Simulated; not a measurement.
# Pt3Y, r2SCAN: a self-consistent calculation at fixed positions

Program: an electronic-structure code (development build), plane waves with its own PAW datasets. The cell is strained, with displaced atoms. It was generated, and needn't be a real material.

## Input

Lengths are in Å, energies in eV and positions fractional. Keys for the starting density, mixing and convergence are left out.

```yaml
crystal:
  lattice:
    - [4.082992, 0.00686, 0.000967]
    - [0.00686, 4.075038, -0.05109]
    - [0.000967, -0.05109, 4.015987]
  atoms:
    - { symbol: Pt, position: [0.001448, 0.519693, 0.507167] }
    - { symbol: Pt, position: [0.487251, 0.981997, 0.488754] }
    - { symbol: Pt, position: [0.483044, 0.470262, 0.972185] }
    - { symbol: "Y", position: [0.989081, 0.98399, 0.021809] }
kpoints:
  mp_grid: { grid: [5, 5, 5], shift: [0.5, 0.0, 0.5] }
magnetization:
  spin_polarized: false
scf:
  occupations: { method: gaussian, width: 0.0357 }
  lower_state_search: "off"
hamiltonian:
  pseudopotentials: { kind: paw }
  xc: r2scan
basis:
  ecutwfc: 500
```

## Result

- Free energy: -41473.9805 eV per cell, -10368.4951 eV per atom (its zero depends on the PAW datasets)
- Energy extrapolated to zero smearing: -41473.9787 eV per cell
- Valence electrons: 65
- k-points at the start of the run: 63
- Spin: not polarised

Electrons near each atom are the smooth valence density's integral over a sphere (radii in Å: Pt 1.40, Y 1.40). The spheres may overlap, only waves up to 11 Å⁻¹ are summed, and the values aren't ionic charges.

| Atom | Electrons |
|---|---|
| Pt 1 | 17.14 |
| Pt 2 | 17.13 |
| Pt 3 | 17.12 |
| Y 4 | 9.20 |

Long-wave Fourier components of the smooth valence density, as its integral over the cell times exp(-iG·r), in electrons:

| h k l | d, Å | Re | Im |
|---|---|---|---|
| 1 0 0 | 4.083 | -6.39 | -2.17 |
| 0 1 0 | 4.074 | -6.29 | 1.40 |
| 0 0 1 | 4.015 | -6.69 | 1.01 |
| 0 1 -1 | 2.897 | -5.64 | -0.21 |
| 1 1 0 | 2.889 | -5.72 | 3.28 |
| 1 -1 0 | 2.879 | -5.43 | -1.89 |
| 1 0 1 | 2.864 | -5.14 | -1.11 |
| 1 0 -1 | 2.862 | -5.51 | 1.44 |
| 0 1 1 | 2.824 | -4.72 | -7.44 |
| 1 1 -1 | 2.365 | 28.3 | 2.40 |
| 1 -1 1 | 2.360 | 28.4 | 1.04 |
| 1 1 1 | 2.326 | 26.7 | 4.45 |
| 1 -1 -1 | 2.320 | 27.4 | -1.20 |
| 2 0 0 | 2.042 | 22.5 | 2.72 |

This state isn't known to be the ground state.
